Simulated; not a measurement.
# Ge2Nd2Co5BLa, PBE: a self-consistent calculation at fixed positions

Program: an electronic-structure code (development build), plane waves with its own PAW datasets. The cell is a stack of two films. It was generated, and needn't be a real material.

## Input

Lengths are in Å, energies in eV and positions fractional. Keys for the starting density, mixing and convergence are left out.

```yaml
crystal:
  lattice:
    - [3.885859, 0.173288, -0.065205]
    - [0.173288, 4.190846, 0.041924]
    - [-0.18024, 0.115887, 11.182495]
  atoms:
    - { symbol: Ge, position: [0.946826, 0.574136, 0.193285] }
    - { symbol: Ge, position: [0.414566, 0.076003, 0.42293] }
    - { symbol: Nd, position: [0.930832, 0.551786, 0.494576] }
    - { symbol: Nd, position: [0.395418, 0.057805, 0.126748] }
    - { symbol: Co, position: [0.954449, 0.064765, 0.315089] }
    - { symbol: Co, position: [0.426787, 0.552556, 0.303183] }
    - { symbol: B, position: [0.98454, 0.346952, 0.889305] }
    - { symbol: Co, position: [0.976698, 0.864999, 0.886624] }
    - { symbol: Co, position: [0.973033, 0.362372, 0.709444] }
    - { symbol: Co, position: [0.476073, 0.336289, 0.881331] }
    - { symbol: La, position: [0.479723, 0.829749, 0.718943] }
kpoints:
  mp_grid: { grid: [5, 4, 2], shift: [0.0, 0.0, 0.5] }
magnetization:
  spin_polarized: true
scf:
  occupations: { method: fermi_dirac }
hamiltonian:
  pseudopotentials: { kind: paw }
  xc: pbe
basis:
  ecutwfc: 420
```

## Result

- Free energy: -55289.4042 eV per cell, -5026.3095 eV per atom (its zero depends on the PAW datasets)
- Energy extrapolated to zero smearing: -55289.1594 eV per cell
- Valence electrons: 155
- k-points at the start of the run: 20
- Spin: collinear
- Total spin moment of the cell: about 4.8 μB

Electrons near each atom are the smooth valence density's integral over a sphere (radii in Å: Ge 1.40, Nd 1.40, Co 1.39, B 1.15, La 1.40). The spheres may overlap, only waves up to 11 Å⁻¹ are summed, and the values aren't ionic charges. The spin moments are the program's own, from other spheres that don't overlap.

| Atom | Electrons | Spin moment, μB |
|---|---|---|
| Ge 1 | 13.43 | -0.01 |
| Ge 2 | 13.52 | -0.01 |
| Nd 3 | 11.83 | 2.99 |
| Nd 4 | 11.67 | 3.06 |
| Co 5 | 17.18 | -0.43 |
| Co 6 | 17.12 | -0.47 |
| B 7 | 3.11 | 0.03 |
| Co 8 | 16.77 | -0.44 |
| Co 9 | 16.94 | -0.35 |
| Co 10 | 17.04 | -0.36 |
| La 11 | 8.52 | 0.05 |

Long-wave Fourier components of the smooth valence density, as its integral over the cell times exp(-iG·r), in electrons:

| h k l | d, Å | Re | Im |
|---|---|---|---|
| 0 0 1 | 11.176 | -2.46 | -9.81 |
| 0 0 2 | 5.588 | -31.4 | 35.4 |
| 0 1 0 | 4.178 | -6.01 | -10.1 |
| 0 1 1 | 3.943 | 10.7 | -4.09 |
| 0 1 -1 | 3.885 | -3.47 | 7.47 |
| 1 0 0 | 3.874 | 12.9 | -4.19 |
| 0 0 3 | 3.725 | -4.65 | 9.59 |
| 1 0 -1 | 3.700 | 4.36 | -8.11 |
| 1 0 1 | 3.622 | -8.68 | 6.68 |
| 0 1 2 | 3.383 | 17.1 | 13.2 |
| 0 1 -2 | 3.311 | 7.73 | -9.85 |
| 1 0 -2 | 3.236 | -14.4 | 7.08 |
| 1 0 2 | 3.134 | -7.34 | -10.1 |
| 1 1 0 | 2.971 | -3.82 | 4.67 |

This state isn't known to be the ground state. An open f shell has many self-consistent states, and a run often ends in a higher one.
